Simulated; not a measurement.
# Eu2As2Ge2, PBE: a self-consistent calculation at fixed positions

Program: an electronic-structure code (development build), plane waves with its own PAW datasets. The cell is a known structure type with other elements put in, then strained and with its atoms displaced. It was generated, and needn't be a real material.

## Input

Lengths are in Å, energies in eV and positions fractional. Keys for the starting density, mixing and convergence are left out.

```yaml
crystal:
  lattice:
    - [2.26169, 3.936405, 0.004995]
    - [-2.263931, 3.937699, -0.003889]
    - [0.015948, 0.001146, 8.126859]
  atoms:
    - { symbol: Eu, position: [0.981111, 0.020026, 0.001825] }
    - { symbol: Eu, position: [0.997809, 0.979568, 0.520119] }
    - { symbol: As, position: [0.313939, 0.365236, 0.245345] }
    - { symbol: As, position: [0.637212, 0.694107, 0.75263] }
    - { symbol: Ge, position: [0.428913, 0.322548, 0.720832] }
    - { symbol: Ge, position: [0.696436, 0.697725, 0.227707] }
kpoints:
  mp_grid: { grid: [5, 5, 3], shift: [0.0, 0.0, 0.5] }
magnetization:
  spin_polarized: false
scf:
  occupations: { method: fermi_dirac }
  lower_state_search: "off"
hamiltonian:
  pseudopotentials: { kind: paw }
  xc: pbe
basis:
  ecutwfc: 420
```

## Result

- Free energy: -35825.1723 eV per cell, -5970.8621 eV per atom (its zero depends on the PAW datasets)
- Energy extrapolated to zero smearing: -35824.3391 eV per cell
- Valence electrons: 92
- k-points at the start of the run: 38
- Spin: not polarised

Electrons near each atom are the smooth valence density's integral over a sphere (radii in Å: Eu 1.40, As 1.40, Ge 1.40). The spheres may overlap, only waves up to 11 Å⁻¹ are summed, and the values aren't ionic charges.

| Atom | Electrons |
|---|---|
| Eu 1 | 14.72 |
| Eu 2 | 14.75 |
| As 3 | 14.05 |
| As 4 | 14.16 |
| Ge 5 | 13.11 |
| Ge 6 | 12.94 |

Long-wave Fourier components of the smooth valence density, as its integral over the cell times exp(-iG·r), in electrons:

| h k l | d, Å | Re | Im |
|---|---|---|---|
| 0 0 1 | 8.127 | 0.20 | 1.70 |
| 0 0 2 | 4.063 | -21.2 | -10.7 |
| 1 1 0 | 3.937 | 4.07 | 6.26 |
| 0 1 0 | 3.925 | 3.12 | 2.80 |
| 1 0 0 | 3.923 | -2.41 | 5.37 |
| 1 1 1 | 3.544 | 1.44 | 4.61 |
| 1 1 -1 | 3.543 | -3.89 | -13.3 |
| 0 1 -1 | 3.539 | -0.12 | -3.33 |
| 1 0 1 | 3.538 | -3.27 | -4.33 |
| 0 1 1 | 3.530 | 0.50 | 3.86 |
| 1 0 -1 | 3.528 | 5.33 | 10.7 |
| 1 1 2 | 2.828 | 36.5 | -2.68 |
| 0 1 -2 | 2.828 | 35.2 | -2.58 |
| 1 0 2 | 2.827 | 38.9 | -0.57 |

This state isn't known to be the ground state.
